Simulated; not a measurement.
# F6NaVK2, r2SCAN: a self-consistent calculation at fixed positions

Program: an electronic-structure code (development build), plane waves with its own PAW datasets. The cell is a known structure type with other elements put in, at an estimated volume. It was generated, and needn't be a real material.

## Input

Lengths are in Å, energies in eV and positions fractional. Keys for the starting density, mixing and convergence are left out.

```yaml
crystal:
  lattice:
    - [0.0, 4.109858, 4.109858]
    - [4.109858, 0.0, 4.109858]
    - [4.109858, 4.109858, 0.0]
  atoms:
    - { symbol: F, position: [0.77, 0.23, 0.23] }
    - { symbol: F, position: [0.23, 0.77, 0.23] }
    - { symbol: F, position: [0.23, 0.77, 0.77] }
    - { symbol: F, position: [0.77, 0.23, 0.77] }
    - { symbol: F, position: [0.23, 0.23, 0.77] }
    - { symbol: F, position: [0.77, 0.77, 0.23] }
    - { symbol: Na, position: [0.5, 0.5, 0.5] }
    - { symbol: V, position: [0.0, 0.0, 0.0] }
    - { symbol: K, position: [0.25, 0.25, 0.25] }
    - { symbol: K, position: [0.75, 0.75, 0.75] }
kpoints:
  mp_grid: { grid: [4, 4, 4], shift: [0.0, 0.0, 0.0] }
magnetization:
  spin_polarized: false
scf:
  occupations: { method: gaussian, width: 0.0124 }
  lower_state_search: "off"
hamiltonian:
  pseudopotentials: { kind: paw }
  xc: r2scan
total_charge: -1
basis:
  ecutwfc: 500
```

## Result

- Free energy: -12352.8563 eV per cell, -1235.2856 eV per atom (its zero depends on the PAW datasets)
- Energy extrapolated to zero smearing: -12352.8541 eV per cell
- Valence electrons: 83
- k-points at the start of the run: 8
- Spin: not polarised

Electrons near each atom are the smooth valence density's integral over a sphere (radii in Å: F 0.96, Na 1.40, V 1.40, K 1.40). The spheres may overlap, only waves up to 11 Å⁻¹ are summed, and the values aren't ionic charges.

| Atom | Electrons |
|---|---|
| F 1 | 6.80 |
| F 2 | 6.80 |
| F 3 | 6.80 |
| F 4 | 6.80 |
| F 5 | 6.80 |
| F 6 | 6.80 |
| Na 7 | 8.62 |
| V 8 | 13.83 |
| K 9 | 7.85 |
| K 10 | 7.85 |

Long-wave Fourier components of the smooth valence density, as its integral over the cell times exp(-iG·r), in electrons:

| h k l | d, Å | Re | Im |
|---|---|---|---|
| 0 0 1 | 4.746 | 7.73 | 0.00 |
| 0 1 0 | 4.746 | 7.73 | 0.00 |
| 1 0 0 | 4.746 | 7.73 | 0.00 |
| 1 1 1 | 4.746 | 7.73 | 0.00 |
| 0 1 1 | 4.110 | 17.8 | 0.00 |
| 1 0 1 | 4.110 | 17.8 | 0.00 |
| 1 1 0 | 4.110 | 17.8 | 0.00 |
| 0 1 -1 | 2.906 | 14.4 | 0.00 |
| 1 0 -1 | 2.906 | 14.4 | 0.00 |
| 1 1 2 | 2.906 | 14.4 | 0.00 |
| 1 2 1 | 2.906 | 14.4 | 0.00 |
| 1 -1 0 | 2.906 | 14.4 | 0.00 |
| 2 1 1 | 2.906 | 14.4 | 0.00 |
| 0 1 2 | 2.478 | 0.03 | 0.00 |

This state isn't known to be the ground state.
